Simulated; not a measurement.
# PbNiF6, LDA: a self-consistent calculation at fixed positions

Program: an electronic-structure code (development build), plane waves with its own PAW datasets. The cell is strained, with displaced atoms. It was generated, and needn't be a real material.

## Input

Lengths are in Å, energies in eV and positions fractional. Keys for the starting density, mixing and convergence are left out.

```yaml
crystal:
  lattice:
    - [2.649211, 4.588846, 0.015297]
    - [-2.606786, 4.564352, -0.036789]
    - [0.032512, -3.062177, 4.649556]
  atoms:
    - { symbol: Pb, position: [0.508501, 0.497356, 0.497328] }
    - { symbol: Ni, position: [0.003982, 0.988858, 0.003304] }
    - { symbol: F, position: [0.249413, 0.606517, 0.752481] }
    - { symbol: F, position: [0.899284, 0.242885, 0.750727] }
    - { symbol: F, position: [0.621688, 0.882048, 0.729737] }
    - { symbol: F, position: [0.757481, 0.385117, 0.247212] }
    - { symbol: F, position: [0.106824, 0.768263, 0.258386] }
    - { symbol: F, position: [0.402849, 0.076431, 0.240933] }
kpoints:
  mp_grid: { grid: [4, 4, 4], shift: [0.5, 0.0, 0.5] }
magnetization:
  spin_polarized: true
  magnetic_field: 3.15
scf:
  occupations: { method: fermi_dirac }
hamiltonian:
  pseudopotentials: { kind: paw }
  xc: lda
basis:
  ecutwfc: 420
```

## Result

- Free energy: -22135.1574 eV per cell, -2766.8947 eV per atom (its zero depends on the PAW datasets)
- Energy extrapolated to zero smearing: -22135.1425 eV per cell
- Valence electrons: 74
- k-points at the start of the run: 32
- Spin: collinear
- Total spin moment of the cell: about 2.0 μB

Electrons near each atom are the smooth valence density's integral over a sphere (radii in Å: Pb 1.40, Ni 1.38, F 0.96). The spheres may overlap, only waves up to 11 Å⁻¹ are summed, and the values aren't ionic charges. The spin moments are the program's own, from other spheres that don't overlap.

| Atom | Electrons | Spin moment, μB |
|---|---|---|
| Pb 1 | 12.23 | 0.00 |
| Ni 2 | 17.48 | 1.61 |
| F 3 | 6.65 | 0.05 |
| F 4 | 6.65 | 0.05 |
| F 5 | 6.68 | 0.05 |
| F 6 | 6.68 | 0.05 |
| F 7 | 6.66 | 0.06 |
| F 8 | 6.63 | 0.06 |

Long-wave Fourier components of the smooth valence density, as its integral over the cell times exp(-iG·r), in electrons:

| h k l | d, Å | Re | Im |
|---|---|---|---|
| 0 0 1 | 4.642 | 4.84 | -0.52 |
| 1 0 0 | 4.367 | 6.12 | 0.68 |
| 1 1 -1 | 4.354 | 7.30 | 1.72 |
| 0 1 0 | 4.291 | 7.04 | 1.93 |
| 0 1 -1 | 3.837 | 25.6 | 1.87 |
| 1 1 0 | 3.816 | 27.0 | -0.71 |
| 1 0 -1 | 3.798 | 26.4 | -1.70 |
| 1 0 1 | 2.791 | 17.3 | -0.84 |
| 1 1 -2 | 2.777 | 17.1 | -0.74 |
| 0 1 1 | 2.736 | 16.9 | -1.35 |
| 2 1 -1 | 2.649 | 3.84 | 0.86 |
| 1 2 -1 | 2.628 | 4.80 | 1.40 |
| 1 -1 0 | 2.627 | 4.24 | -0.87 |
| 0 1 -2 | 2.395 | 5.14 | 2.03 |

This state isn't known to be the ground state.
